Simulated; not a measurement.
# Fe2P4, RPBE: a self-consistent calculation at fixed positions

Program: an electronic-structure code (development build), plane waves with its own PAW datasets. The cell is a known structure type with other elements put in, at an estimated volume. It was generated, and needn't be a real material.

## Input

Lengths are in Å, energies in eV and positions fractional. Keys for the starting density, mixing and convergence are left out.

```yaml
crystal:
  lattice:
    - [4.98629635, 0.0, 0.0]
    - [0.0, 5.76048018, 0.0]
    - [0.0, 0.0, 2.84812109]
  atoms:
    - { symbol: Fe, position: [0.0, 0.0, 0.0] }
    - { symbol: Fe, position: [0.5, 0.5, 0.5] }
    - { symbol: P, position: [0.1614, 0.3725, 0.0] }
    - { symbol: P, position: [0.8386, 0.6275, 0.0] }
    - { symbol: P, position: [0.6614, 0.1275, 0.5] }
    - { symbol: P, position: [0.3386, 0.8725, 0.5] }
kpoints:
  mp_grid: { grid: [4, 3, 6], shift: [0.5, 0.0, 0.5] }
magnetization:
  spin_polarized: false
scf:
  occupations: { method: gaussian, width: 0.1776 }
  lower_state_search: "off"
hamiltonian:
  pseudopotentials: { kind: paw }
  xc: rpbe
basis:
  ecutwfc: 420
```

## Result

- Free energy: -12008.9614 eV per cell, -2001.4936 eV per atom (its zero depends on the PAW datasets)
- Energy extrapolated to zero smearing: -12008.9603 eV per cell
- Valence electrons: 52
- k-points at the start of the run: 12
- Spin: not polarised

Electrons near each atom are the smooth valence density's integral over a sphere (radii in Å: Fe 1.40, P 1.39). The spheres may overlap, only waves up to 11 Å⁻¹ are summed, and the values aren't ionic charges.

| Atom | Electrons |
|---|---|
| Fe 1 | 16.33 |
| Fe 2 | 16.33 |
| P 3 | 4.83 |
| P 4 | 4.83 |
| P 5 | 4.83 |
| P 6 | 4.83 |

Long-wave Fourier components of the smooth valence density, as its integral over the cell times exp(-iG·r), in electrons:

| h k l | d, Å | Re | Im |
|---|---|---|---|
| 1 1 0 | 3.770 | 21.9 | 0.00 |
| 1 -1 0 | 3.770 | 21.9 | 0.00 |
| 0 2 0 | 2.880 | 22.1 | 0.00 |
| 0 1 1 | 2.553 | 17.5 | 0.00 |
| 0 1 -1 | 2.553 | 17.5 | 0.00 |
| 1 2 0 | 2.494 | 3.38 | 0.00 |
| 1 -2 0 | 2.494 | -3.38 | 0.00 |
| 2 0 0 | 2.493 | 18.4 | 0.00 |
| 1 0 1 | 2.473 | 22.5 | 0.00 |
| 1 0 -1 | 2.473 | 22.5 | 0.00 |
| 2 1 0 | 2.288 | -1.92 | 0.00 |
| 2 -1 0 | 2.288 | 1.92 | 0.00 |
| 1 1 1 | 2.272 | -1.74 | 0.00 |
| 1 1 -1 | 2.272 | -1.74 | 0.00 |

This state isn't known to be the ground state.
